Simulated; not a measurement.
# Rb2TeCl6, r2SCAN: a self-consistent calculation at fixed positions

Program: an electronic-structure code (development build), plane waves with its own PAW datasets. The cell is disordered. It was generated, and needn't be a real material.

## Input

Lengths are in Å, energies in eV and positions fractional. Keys for the starting density, mixing and convergence are left out.

```yaml
crystal:
  lattice:
    - [6.640941, 1.218175, 1.210275]
    - [-0.987079, 5.695162, -1.849757]
    - [0.060404, 0.699401, 7.570298]
  atoms:
    - { symbol: Rb, position: [0.307201, 0.934842, 0.691343] }
    - { symbol: Rb, position: [0.830221, 0.514976, 0.506772] }
    - { symbol: Te, position: [0.738594, 0.209085, 0.897373] }
    - { symbol: Cl, position: [0.334694, 0.371979, 0.454631] }
    - { symbol: Cl, position: [0.110918, 0.477613, 0.894455] }
    - { symbol: Cl, position: [0.395294, 0.055087, 0.143427] }
    - { symbol: Cl, position: [0.013323, 0.103953, 0.120825] }
    - { symbol: Cl, position: [0.614315, 0.685595, 0.97483] }
    - { symbol: Cl, position: [0.689551, 0.948195, 0.314359] }
kpoints:
  mp_grid: { grid: [3, 3, 3], shift: [0.5, 0.0, 0.0] }
magnetization:
  spin_polarized: false
scf:
  occupations: { method: gaussian, width: 0.0521 }
  lower_state_search: "off"
hamiltonian:
  pseudopotentials: { kind: paw }
  xc: r2scan
basis:
  ecutwfc: 500
```

## Result

- Free energy: -20057.5386 eV per cell, -2228.6154 eV per atom (its zero depends on the PAW datasets)
- Energy extrapolated to zero smearing: -20057.5382 eV per cell
- Valence electrons: 76
- k-points at the start of the run: 14
- Spin: not polarised

Electrons near each atom are the smooth valence density's integral over a sphere (radii in Å: Rb 1.40, Te 1.40, Cl 1.28). The spheres may overlap, only waves up to 11 Å⁻¹ are summed, and the values aren't ionic charges.

| Atom | Electrons |
|---|---|
| Rb 1 | 7.44 |
| Rb 2 | 7.44 |
| Te 3 | 13.71 |
| Cl 4 | 6.13 |
| Cl 5 | 6.07 |
| Cl 6 | 5.98 |
| Cl 7 | 6.02 |
| Cl 8 | 6.05 |
| Cl 9 | 6.11 |

Long-wave Fourier components of the smooth valence density, as the integral over the cell of the density times exp(-iG·r), in electrons:

| h k l | d, Å | Re | Im |
|---|---|---|---|
| 0 0 1 | 7.277 | 12.1 | 3.95 |
| 1 0 0 | 6.721 | -4.10 | 9.65 |
| 0 1 0 | 5.922 | 6.10 | -13.0 |
| 1 0 1 | 5.500 | 1.22 | 9.59 |
| 0 1 -1 | 5.167 | 6.99 | 0.03 |
| 1 0 -1 | 4.518 | 1.32 | 5.63 |
| 1 -1 0 | 4.446 | -10.7 | 3.44 |
| 1 1 0 | 4.441 | -3.45 | -5.13 |
| 1 -1 1 | 4.403 | -3.13 | -4.41 |
| 0 1 1 | 4.176 | 8.93 | -13.0 |
| 1 1 -1 | 3.846 | 5.49 | -9.84 |
| 1 1 1 | 3.739 | 12.4 | 5.79 |
| 0 0 2 | 3.639 | 9.50 | 9.11 |
| 1 0 2 | 3.498 | -13.2 | 6.42 |

This state isn't known to be the ground state.
